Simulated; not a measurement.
# Mg4P4La4, a composed functional: a self-consistent calculation at fixed positions

Program: an electronic-structure code (development build), plane waves with its own PAW datasets. The cell is a known structure type with other elements put in, then strained and with its atoms displaced. It was generated, and needn't be a real material.

## Input

Lengths are in Å, energies in eV and positions fractional. Keys for the starting density, mixing and convergence are left out.

```yaml
crystal:
  lattice:
    - [8.011776, -0.003412, 0.012212]
    - [-0.002052, 4.85921, -0.018901]
    - [0.013063, -0.033614, 8.565713]
  atoms:
    - { symbol: Mg, position: [0.660416, 0.260226, 0.067] }
    - { symbol: Mg, position: [0.861321, 0.764441, 0.555682] }
    - { symbol: Mg, position: [0.147956, 0.245177, 0.430738] }
    - { symbol: Mg, position: [0.358887, 0.720032, 0.933255] }
    - { symbol: P, position: [0.290145, 0.247275, 0.106691] }
    - { symbol: P, position: [0.215624, 0.763924, 0.62193] }
    - { symbol: P, position: [0.771521, 0.245004, 0.397009] }
    - { symbol: P, position: [0.709083, 0.761043, 0.89006] }
    - { symbol: La, position: [0.510489, 0.249883, 0.696077] }
    - { symbol: La, position: [0.993655, 0.742784, 0.19138] }
    - { symbol: La, position: [0.019391, 0.261933, 0.817915] }
    - { symbol: La, position: [0.491471, 0.727453, 0.303193] }
kpoints:
  mp_grid: { grid: [3, 4, 2], shift: [0.5, 0.0, 0.5] }
magnetization:
  spin_polarized: false
scf:
  occupations: { method: fermi_dirac }
  lower_state_search: "off"
hamiltonian:
  pseudopotentials: { kind: paw }
  xc: { exchange: r2scan, correlation: pbe }
basis:
  ecutwfc: 500
```

## Result

- Free energy: -35805.8786 eV per cell, -2983.8232 eV per atom (its zero depends on the PAW datasets)
- Energy extrapolated to zero smearing: -35805.7285 eV per cell
- Valence electrons: 104
- k-points at the start of the run: 12
- Spin: not polarised

Electrons near each atom are the smooth valence density's integral over a sphere (radii in Å: Mg 1.40, P 1.39, La 1.40). The spheres may overlap, only waves up to 11 Å⁻¹ are summed, and the values aren't ionic charges.

| Atom | Electrons |
|---|---|
| Mg 1 | 8.78 |
| Mg 2 | 8.76 |
| Mg 3 | 8.75 |
| Mg 4 | 8.81 |
| P 5 | 4.29 |
| P 6 | 4.27 |
| P 7 | 4.27 |
| P 8 | 4.28 |
| La 9 | 8.14 |
| La 10 | 8.16 |
| La 11 | 8.13 |
| La 12 | 8.14 |

Long-wave Fourier components of the smooth valence density, as its integral over the cell times exp(-iG·r), in electrons:

| h k l | d, Å | Re | Im |
|---|---|---|---|
| 0 0 1 | 8.566 | 1.07 | -0.53 |
| 1 0 0 | 8.012 | 0.00 | -0.28 |
| 1 0 1 | 5.860 | -9.31 | -0.71 |
| 1 0 -1 | 5.842 | -11.5 | 0.55 |
| 0 1 0 | 4.859 | -2.26 | -0.24 |
| 0 0 2 | 4.283 | 5.89 | 1.38 |
| 0 1 -1 | 4.241 | -5.48 | -1.12 |
| 0 1 1 | 4.212 | -0.37 | 0.24 |
| 1 -1 0 | 4.156 | 1.82 | 1.20 |
| 1 1 0 | 4.153 | 2.17 | 1.18 |
| 2 0 0 | 4.006 | 3.97 | -0.74 |
| 1 0 2 | 3.782 | 10.2 | 1.66 |
| 1 0 -2 | 3.772 | -7.08 | 1.67 |
| 1 -1 1 | 3.752 | -14.8 | 1.40 |

This state isn't known to be the ground state.
